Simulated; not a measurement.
# Cr8Sb6, r2SCAN: a self-consistent calculation at fixed positions

Program: an electronic-structure code (development build), plane waves with its own PAW datasets. The cell is a known structure type with other elements put in, at an estimated volume. It was generated, and needn't be a real material.

## Input

Lengths are in Å, energies in eV and positions fractional. Keys for the starting density, mixing and convergence are left out.

```yaml
crystal:
  lattice:
    - [0.0, 3.813843, 0.0]
    - [7.089312, -1.906922, 0.0]
    - [2.114906, 0.0, -9.790088]
  atoms:
    - { symbol: Cr, position: [0.662, 0.324, 0.556] }
    - { symbol: Sb, position: [0.8225, 0.645, 0.653] }
    - { symbol: Cr, position: [0.437, 0.874, 0.7175] }
    - { symbol: Sb, position: [0.3675, 0.735, 0.982] }
    - { symbol: Cr, position: [0.0045, 0.009, 0.5005] }
    - { symbol: Cr, position: [0.5695, 0.139, 0.286] }
    - { symbol: Sb, position: [0.645, 0.29, 0.014] }
    - { symbol: Cr, position: [0.356, 0.712, 0.448] }
    - { symbol: Sb, position: [0.937, 0.874, 0.2755] }
    - { symbol: Sb, position: [0.19, 0.38, 0.353] }
    - { symbol: Sb, position: [0.066, 0.132, 0.7375] }
    - { symbol: Cr, position: [0.0, 0.0, 0.0] }
    - { symbol: Cr, position: [0.226, 0.452, 0.827] }
    - { symbol: Cr, position: [0.786, 0.572, 0.16] }
kpoints:
  mp_grid: { grid: [5, 3, 2], shift: [0.5, 0.5, 0.0] }
magnetization:
  spin_polarized: false
scf:
  occupations: { method: fermi_dirac, width: 0.1017 }
  lower_state_search: "off"
hamiltonian:
  pseudopotentials: { kind: paw }
  xc: r2scan
basis:
  ecutwfc: 500
```

## Result

- Free energy: -66045.8612 eV per cell, -4717.5615 eV per atom (its zero depends on the PAW datasets)
- Energy extrapolated to zero smearing: -66045.3700 eV per cell
- Valence electrons: 202
- k-points at the start of the run: 16
- Spin: not polarised

Electrons near each atom are the smooth valence density's integral over a sphere (radii in Å: Cr 1.40, Sb 1.40). The spheres may overlap, only waves up to 11 Å⁻¹ are summed, and the values aren't ionic charges.

| Atom | Electrons |
|---|---|
| Cr 1 | 13.15 |
| Sb 2 | 13.37 |
| Cr 3 | 13.37 |
| Sb 4 | 13.29 |
| Cr 5 | 13.28 |
| Cr 6 | 13.26 |
| Sb 7 | 13.21 |
| Cr 8 | 13.24 |
| Sb 9 | 13.40 |
| Sb 10 | 13.30 |
| Sb 11 | 13.38 |
| Cr 12 | 13.26 |
| Cr 13 | 13.27 |
| Cr 14 | 13.25 |

Long-wave Fourier components of the smooth valence density, as its integral over the cell times exp(-iG·r), in electrons:

| h k l | d, Å | Re | Im |
|---|---|---|---|
| 0 0 1 | 9.790 | -9.42 | 1.78 |
| 0 1 0 | 6.929 | 6.28 | 2.80 |
| 0 1 1 | 6.320 | -5.31 | -0.02 |
| 0 1 -1 | 5.165 | -1.68 | 0.67 |
| 0 0 2 | 4.895 | 1.75 | 1.74 |
| 0 1 2 | 4.467 | 7.70 | 2.53 |
| 1 0 0 | 3.677 | 7.62 | 0.64 |
| 1 -1 0 | 3.677 | 7.62 | -0.64 |
| 0 1 -2 | 3.651 | -8.38 | -1.53 |
| 1 -1 -1 | 3.508 | 12.1 | -0.77 |
| 1 0 1 | 3.508 | 12.1 | 0.77 |
| 0 2 1 | 3.507 | 4.91 | -0.91 |
| 0 2 0 | 3.465 | -3.34 | 3.57 |
| 1 0 -1 | 3.381 | -16.7 | 0.99 |

This state isn't known to be the ground state.
